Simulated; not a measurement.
# NiO2H2, r2SCAN0: a self-consistent calculation at fixed positions

Program: an electronic-structure code (development build), plane waves with its own PAW datasets. The cell is a known structure type with other elements put in, at an estimated volume. It was generated, and needn't be a real material.

## Input

Lengths are in Å, energies in eV and positions fractional. Keys for the starting density, mixing and convergence are left out.

```yaml
crystal:
  lattice:
    - [3.02910967, 0.0, 0.0]
    - [-1.51455433, 2.62328793, 0.0]
    - [0.0, 0.0, 4.59851115]
  atoms:
    - { symbol: Ni, position: [0.0, 0.0, 0.0], spin: 2.0 }
    - { symbol: O, position: [0.3333, 0.6667, 0.7813], spin: 0.0 }
    - { symbol: O, position: [0.6667, 0.3333, 0.2187], spin: 0.0 }
    - { symbol: H, position: [0.3616, 0.6384, 0.5839], spin: 0.0 }
    - { symbol: H, position: [0.6384, 0.3616, 0.4161], spin: 0.0 }
kpoints:
  mp_grid: { grid: [4, 4, 2], shift: [0, 0, 0] }
magnetization:
  spin_polarized: true
scf:
  occupations: { method: fermi_dirac }
hamiltonian:
  pseudopotentials: { kind: paw }
  xc: r2scan0
basis:
  ecutwfc: 500
```

## Result

The hybrid ran on the mesh above. Its free energy and density were then corrected to a 7×7×4 mesh, by adding the change that an r2SCAN run showed between the two meshes.

- Free energy: -7012.2736 eV per cell, -1402.4547 eV per atom (its zero depends on the PAW datasets)
- Valence electrons: 32
- k-points at the start of the run: 14
- Spin: collinear
- Total spin moment of the cell: about 2.0 μB

Electrons near each atom are the smooth valence density's integral over a sphere (radii in Å: Ni 1.38, O 0.95, H 0.66). The spheres may overlap, only waves up to 11 Å⁻¹ are summed, and the values aren't ionic charges. The spin moments are the program's own, from other spheres that don't overlap.

| Atom | Electrons | Spin moment, μB |
|---|---|---|
| Ni 1 | 17.85 | 1.75 |
| O 2 | 6.02 | 0.05 |
| O 3 | 6.02 | 0.05 |
| H 4 | 1.20 | 0.00 |
| H 5 | 1.20 | 0.00 |

Long-wave Fourier components of the smooth valence density, as the integral over the cell of the density times exp(-iG·r), in electrons:

| h k l | d, Å | Re | Im |
|---|---|---|---|
| 0 0 1 | 4.598 | 16.5 | 0.00 |
| 1 0 0 | 2.623 | 7.91 | 0.00 |
| 0 1 0 | 2.623 | 7.91 | 0.00 |
| 1 -1 0 | 2.623 | 8.33 | 0.00 |
| 0 0 2 | 2.299 | 5.10 | 0.00 |
| 0 1 1 | 2.279 | 4.85 | 0.00 |
| 0 1 -1 | 2.279 | 17.7 | 0.00 |
| 1 0 1 | 2.279 | 17.7 | 0.00 |
| 1 0 -1 | 2.279 | 4.85 | 0.00 |
| 1 -1 1 | 2.279 | 4.50 | 0.00 |
| 1 -1 -1 | 2.279 | 17.6 | 0.00 |
| 0 1 2 | 1.729 | 10.2 | 0.00 |
| 0 1 -2 | 1.729 | 12.5 | 0.00 |
| 1 0 2 | 1.729 | 12.5 | 0.00 |

This state isn't known to be the ground state. The atoms' spin moments are those before the correction to the finer mesh.
